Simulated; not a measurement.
# Pb3C6Se6, a composed functional: a self-consistent calculation at fixed positions

Program: an electronic-structure code (development build), plane waves with its own PAW datasets. The cell is a known structure type with other elements put in, at an estimated volume. It was generated, and needn't be a real material.

## Input

Lengths are in Å, energies in eV and positions fractional. Keys for the starting density, mixing and convergence are left out.

```yaml
crystal:
  lattice:
    - [9.386466, 0.0, 0.0]
    - [-4.693228, 8.128917, 0.0]
    - [0.0, 0.0, 4.143879]
  atoms:
    - { symbol: Pb, position: [0.5, 0.5, 0.5] }
    - { symbol: Pb, position: [0.0, 0.5, 0.5] }
    - { symbol: Pb, position: [0.5, 0.0, 0.5] }
    - { symbol: C, position: [0.9108, 0.8216, 0.0] }
    - { symbol: C, position: [0.0892, 0.9108, 0.0] }
    - { symbol: C, position: [0.1784, 0.0892, 0.0] }
    - { symbol: C, position: [0.0892, 0.1784, 0.0] }
    - { symbol: C, position: [0.9108, 0.0892, 0.0] }
    - { symbol: C, position: [0.8216, 0.9108, 0.0] }
    - { symbol: Se, position: [0.79572, 0.59144, 0.0] }
    - { symbol: Se, position: [0.20428, 0.79572, 0.0] }
    - { symbol: Se, position: [0.40856, 0.20428, 0.0] }
    - { symbol: Se, position: [0.20428, 0.40856, 0.0] }
    - { symbol: Se, position: [0.79572, 0.20428, 0.0] }
    - { symbol: Se, position: [0.59144, 0.79572, 0.0] }
kpoints:
  mp_grid: { grid: [3, 3, 4], shift: [0.0, 0.0, 0.5] }
magnetization:
  spin_polarized: false
scf:
  occupations: { method: gaussian, width: 0.0259 }
  lower_state_search: "off"
hamiltonian:
  pseudopotentials: { kind: paw }
  xc: { exchange: { slater: 0.64, b88: 0.36 }, correlation: pbe }
basis:
  ecutwfc: 420
```

## Result

- Free energy: -68813.6348 eV per cell, -4587.5757 eV per atom (its zero depends on the PAW datasets)
- Energy extrapolated to zero smearing: -68813.6348 eV per cell
- Valence electrons: 162
- k-points at the start of the run: 6
- Spin: not polarised

Electrons near each atom are the smooth valence density's integral over a sphere (radii in Å: Pb 1.40, C 1.06, Se 1.40). The spheres may overlap, only waves up to 11 Å⁻¹ are summed, and the values aren't ionic charges.

| Atom | Electrons |
|---|---|
| Pb 1 | 11.84 |
| Pb 2 | 11.84 |
| Pb 3 | 11.84 |
| C 4 | 4.38 |
| C 5 | 4.38 |
| C 6 | 4.38 |
| C 7 | 4.38 |
| C 8 | 4.38 |
| C 9 | 4.38 |
| Se 10 | 15.18 |
| Se 11 | 15.18 |
| Se 12 | 15.18 |
| Se 13 | 15.18 |
| Se 14 | 15.18 |
| Se 15 | 15.18 |

Long-wave Fourier components of the smooth valence density, as its integral over the cell times exp(-iG·r), in electrons:

| h k l | d, Å | Re | Im |
|---|---|---|---|
| 0 1 0 | 8.129 | -5.07 | 0.00 |
| 1 0 0 | 8.129 | -5.07 | 0.00 |
| 1 -1 0 | 8.129 | -5.07 | 0.00 |
| 1 1 0 | 4.693 | -19.5 | 0.00 |
| 1 -2 0 | 4.693 | -19.5 | 0.00 |
| 2 -1 0 | 4.693 | -19.5 | 0.00 |
| 0 0 1 | 4.144 | 65.5 | 0.00 |
| 0 2 0 | 4.064 | -2.01 | 0.00 |
| 2 0 0 | 4.064 | -2.01 | 0.00 |
| 2 -2 0 | 4.064 | -2.01 | 0.00 |
| 0 1 1 | 3.692 | 13.8 | 0.00 |
| 0 1 -1 | 3.692 | 13.8 | 0.00 |
| 1 0 1 | 3.692 | 13.8 | 0.00 |
| 1 0 -1 | 3.692 | 13.8 | 0.00 |

This state isn't known to be the ground state.
